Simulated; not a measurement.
# Tl6Y6Mg6, a composed functional: a self-consistent calculation at fixed positions

Program: an electronic-structure code (development build), plane waves with its own PAW datasets. The cell is strained, with displaced atoms. It was generated, and needn't be a real material.

## Input

Lengths are in Å, energies in eV and positions fractional. Keys for the starting density, mixing and convergence are left out.

```yaml
crystal:
  lattice:
    - [3.755347, 6.405171, 0.108662]
    - [-3.782006, 6.420563, 0.019007]
    - [0.109867, 0.090327, 9.088226]
  atoms:
    - { symbol: Tl, position: [0.326544, 0.322346, 0.215447] }
    - { symbol: Tl, position: [0.337273, 0.353857, 0.73495] }
    - { symbol: Tl, position: [0.639502, 0.656099, 0.222104] }
    - { symbol: Tl, position: [0.640739, 0.680442, 0.741449] }
    - { symbol: "Y", position: [0.581428, 0.409803, 0.005357] }
    - { symbol: "Y", position: [0.559753, 0.463935, 0.503161] }
    - { symbol: "Y", position: [0.485528, 0.990413, 0.003795] }
    - { symbol: "Y", position: [0.410973, 0.975177, 0.511044] }
    - { symbol: "Y", position: [0.988211, 0.585227, 0.01408] }
    - { symbol: "Y", position: [0.01705, 0.578435, 0.519973] }
    - { symbol: Tl, position: [0.017629, 0.965942, 0.004576] }
    - { symbol: Tl, position: [0.000648, 0.972074, 0.477789] }
    - { symbol: Mg, position: [0.223479, 0.782045, 0.256867] }
    - { symbol: Mg, position: [0.241231, 0.758393, 0.762494] }
    - { symbol: Mg, position: [0.743501, 0.987817, 0.216594] }
    - { symbol: Mg, position: [0.745612, 0.032159, 0.763778] }
    - { symbol: Mg, position: [0.025041, 0.242943, 0.225188] }
    - { symbol: Mg, position: [0.992548, 0.245918, 0.75299] }
kpoints:
  mp_grid: { grid: [3, 3, 2], shift: [0.5, 0.5, 0.5] }
magnetization:
  spin_polarized: false
scf:
  occupations: { method: methfessel_paxton, width: 0.0483 }
  lower_state_search: "off"
hamiltonian:
  pseudopotentials: { kind: paw }
  xc: { exchange: r2scan, correlation: pbe }
basis:
  ecutwfc: 500
```

## Result

- Free energy: -103458.5324 eV per cell, -5747.6962 eV per atom (its zero depends on the PAW datasets)
- Energy extrapolated to zero smearing: -103458.5324 eV per cell
- Valence electrons: 204
- k-points at the start of the run: 9
- Spin: not polarised

Electrons near each atom are the smooth valence density's integral over a sphere (radii in Å: Tl 1.40, Y 1.40, Mg 1.40). The spheres may overlap, only waves up to 11 Å⁻¹ are summed, and the values aren't ionic charges.

| Atom | Electrons |
|---|---|
| Tl 1 | 11.64 |
| Tl 2 | 11.59 |
| Tl 3 | 11.64 |
| Tl 4 | 11.61 |
| Y 5 | 8.84 |
| Y 6 | 8.79 |
| Y 7 | 8.92 |
| Y 8 | 8.77 |
| Y 9 | 8.86 |
| Y 10 | 8.79 |
| Tl 11 | 11.60 |
| Tl 12 | 11.56 |
| Mg 13 | 9.13 |
| Mg 14 | 9.08 |
| Mg 15 | 9.09 |
| Mg 16 | 8.99 |
| Mg 17 | 9.03 |
| Mg 18 | 8.89 |

Long-wave Fourier components of the smooth valence density, as the integral over the cell of the density times exp(-iG·r), in electrons:

| h k l | d, Å | Re | Im |
|---|---|---|---|
| 0 0 1 | 9.085 | 7.91 | -0.69 |
| 0 1 0 | 6.510 | 5.78 | 7.51 |
| 1 0 0 | 6.484 | 1.32 | -2.55 |
| 1 1 0 | 6.412 | 8.27 | 2.30 |
| 1 0 1 | 5.356 | -2.36 | 3.93 |
| 0 1 -1 | 5.318 | 2.20 | -0.58 |
| 1 1 1 | 5.288 | -5.34 | 7.44 |
| 0 1 1 | 5.265 | 3.29 | -7.62 |
| 1 0 -1 | 5.203 | 1.00 | 9.92 |
| 1 1 -1 | 5.190 | -1.67 | 2.40 |
| 0 0 2 | 4.543 | -21.9 | -15.9 |
| 1 0 2 | 3.775 | 9.57 | 7.14 |
| 1 -1 0 | 3.768 | 20.4 | 8.21 |
| 0 1 -2 | 3.744 | 9.85 | -0.42 |

This state isn't known to be the ground state.
